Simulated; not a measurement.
# B6K2H6, PBE: a self-consistent calculation at fixed positions

Program: an electronic-structure code (development build), plane waves with its own PAW datasets. The cell is strained, with displaced atoms. It was generated, and needn't be a real material.

## Input

Lengths are in Å, energies in eV and positions fractional. Keys for the starting density, mixing and convergence are left out.

```yaml
crystal:
  lattice:
    - [0.032086, 4.485378, 4.419229]
    - [4.468638, 0.048052, 4.403263]
    - [4.586196, 4.58697, -0.069507]
  atoms:
    - { symbol: B, position: [0.867545, 0.122013, 0.145413] }
    - { symbol: B, position: [0.14432, 0.854738, 0.142844] }
    - { symbol: B, position: [0.148896, 0.862634, 0.852188] }
    - { symbol: B, position: [0.860187, 0.144503, 0.865085] }
    - { symbol: B, position: [0.144318, 0.139006, 0.862558] }
    - { symbol: B, position: [0.848312, 0.853654, 0.128475] }
    - { symbol: K, position: [0.242706, 0.25358, 0.260938] }
    - { symbol: K, position: [0.752, 0.748096, 0.760228] }
    - { symbol: H, position: [0.734982, 0.256002, 0.247754] }
    - { symbol: H, position: [0.244806, 0.741904, 0.256209] }
    - { symbol: H, position: [0.236538, 0.750528, 0.753825] }
    - { symbol: H, position: [0.746482, 0.253042, 0.722471] }
    - { symbol: H, position: [0.261088, 0.262956, 0.719343] }
    - { symbol: H, position: [0.739883, 0.738007, 0.258615] }
kpoints:
  mp_grid: { grid: [4, 4, 4], shift: [0.0, 0.0, 0.5] }
magnetization:
  spin_polarized: false
scf:
  occupations: { method: fermi_dirac }
  lower_state_search: "off"
hamiltonian:
  pseudopotentials: { kind: paw }
  xc: pbe
basis:
  ecutwfc: 420
```

## Result

- Free energy: -4106.8293 eV per cell, -293.3449 eV per atom (its zero depends on the PAW datasets)
- Energy extrapolated to zero smearing: -4106.8293 eV per cell
- Valence electrons: 42
- k-points at the start of the run: 32
- Spin: not polarised

Electrons near each atom are the smooth valence density's integral over a sphere (radii in Å: B 1.15, K 1.40, H 0.66). The spheres may overlap, only waves up to 11 Å⁻¹ are summed, and the values aren't ionic charges.

| Atom | Electrons |
|---|---|
| B 1 | 3.64 |
| B 2 | 3.64 |
| B 3 | 3.67 |
| B 4 | 3.50 |
| B 5 | 3.59 |
| B 6 | 3.54 |
| K 7 | 7.81 |
| K 8 | 7.81 |
| H 9 | 0.89 |
| H 10 | 0.99 |
| H 11 | 1.00 |
| H 12 | 0.80 |
| H 13 | 0.87 |
| H 14 | 0.95 |

Long-wave Fourier components of the smooth valence density, as its integral over the cell times exp(-iG·r), in electrons:

| h k l | d, Å | Re | Im |
|---|---|---|---|
| 0 0 1 | 5.295 | 8.82 | 0.02 |
| 1 1 1 | 5.186 | 8.56 | 0.11 |
| 1 0 0 | 5.139 | 9.07 | -0.13 |
| 0 1 0 | 5.114 | 8.58 | 0.26 |
| 1 0 1 | 4.510 | -3.62 | 0.80 |
| 0 1 1 | 4.509 | -3.52 | 1.35 |
| 1 1 0 | 4.445 | -3.86 | -0.05 |
| 1 1 2 | 3.243 | 11.1 | -1.09 |
| 1 0 -1 | 3.196 | 10.9 | 0.88 |
| 0 1 -1 | 3.184 | 11.0 | 0.94 |
| 2 1 1 | 3.148 | 10.5 | -0.71 |
| 1 -1 0 | 3.137 | 10.9 | 0.10 |
| 1 2 1 | 3.136 | 10.7 | -0.83 |
| 0 1 2 | 2.758 | 0.84 | -0.19 |

This state isn't known to be the ground state.
